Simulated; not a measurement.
# F6VHf, PBE +U with spin-orbit coupling: a self-consistent calculation at fixed positions

Program: an electronic-structure code (development build), plane waves with its own PAW datasets. The cell is strained, with displaced atoms. It was generated, and needn't be a real material.

## Input

Lengths are in Å, energies in eV and positions fractional. Keys for the starting density, mixing and convergence are left out.

```yaml
crystal:
  lattice:
    - [0.108254, 3.993927, 4.042915]
    - [4.087262, 0.049501, 4.101669]
    - [4.0705, 4.035918, 0.066263]
  atoms:
    - { symbol: F, position: [0.226012, 0.226952, 0.783484] }
    - { symbol: F, position: [0.749283, 0.741788, 0.224482] }
    - { symbol: F, position: [0.763719, 0.232797, 0.267153] }
    - { symbol: F, position: [0.258288, 0.755364, 0.746487] }
    - { symbol: F, position: [0.207419, 0.735957, 0.310053] }
    - { symbol: F, position: [0.729114, 0.252105, 0.802883] }
    - { symbol: V, position: [0.469652, 0.542167, 0.492395], spin: 2, spin_axis: [0.71007, 0.70404, 0.01156] }
    - { symbol: Hf, position: [0.008, 0.003235, 0.97721] }
kpoints:
  mp_grid: { grid: [4, 4, 4], shift: [0.5, 0.5, 0.5] }
magnetization:
  noncollinear: true
  spin_orbit: true
scf:
  occupations: { method: fermi_dirac }
hamiltonian:
  pseudopotentials: { kind: paw_fr }
  xc: pbe
  hubbard:
    projectors: all-electron-ortho-atomic
    sites: [{ species: V, l: d, u_eff: 5.33 }]
basis:
  ecutwfc: 420
```

## Result

- Free energy: -23509.2075 eV per cell, -2938.6509 eV per atom (its zero depends on the PAW datasets)
- Energy extrapolated to zero smearing: -23509.2075 eV per cell
- Valence electrons: 81
- k-points at the start of the run: 64
- Spin: spinor wavefunctions
- Total spin moment of the cell: about (2.1, 2.1, 0.0) μB

Electrons near each atom are the smooth valence density's integral over a sphere (radii in Å: F 0.96, V 1.40, Hf 1.40). The spheres may overlap, only waves up to 11 Å⁻¹ are summed, and the values aren't ionic charges. The spin moments are the program's own, under a smooth weight round each atom that overlaps its neighbours', so an atom can show some of a neighbour's spin and they needn't add up to the total.

| Atom | Electrons | Spin moment (x, y, z), μB |
|---|---|---|
| F 1 | 6.86 | 0.04, 0.04, 0.00 |
| F 2 | 6.78 | 0.11, 0.11, 0.00 |
| F 3 | 6.74 | 0.05, 0.05, 0.00 |
| F 4 | 6.84 | 0.14, 0.14, 0.00 |
| F 5 | 6.82 | 0.19, 0.19, 0.00 |
| F 6 | 6.83 | 0.04, 0.04, 0.00 |
| V 7 | 12.76 | 1.73, 1.71, 0.03 |
| Hf 8 | 25.02 | 0.01, 0.01, 0.00 |

Eigenvalues of the Hubbard occupation matrices (spin and orbital together):

- V 7 3d: 0.03 0.04 0.04 0.08 0.10 0.10 0.11 0.99 0.99 0.99

Long-wave Fourier components of the smooth valence density, as its integral over the cell times exp(-iG·r), in electrons:

| h k l | d, Å | Re | Im |
|---|---|---|---|
| 1 1 1 | 4.725 | 11.0 | 1.49 |
| 0 1 0 | 4.648 | 12.0 | 2.38 |
| 0 0 1 | 4.624 | 11.8 | 2.39 |
| 1 0 0 | 4.559 | 12.9 | -2.66 |
| 1 1 0 | 4.038 | 42.0 | -1.79 |
| 0 1 1 | 4.022 | 41.0 | -2.55 |
| 1 0 1 | 3.989 | 41.7 | 5.35 |
| 1 2 1 | 2.895 | 14.1 | -4.62 |
| 1 1 2 | 2.865 | 14.7 | 11.3 |
| 2 1 1 | 2.840 | 14.3 | -3.12 |
| 0 1 -1 | 2.836 | 14.5 | -9.79 |
| 1 0 -1 | 2.807 | 12.4 | 2.72 |
| 1 -1 0 | 2.801 | 13.3 | 2.24 |
| 1 2 2 | 2.461 | 6.97 | 3.74 |

This state isn't known to be the ground state.
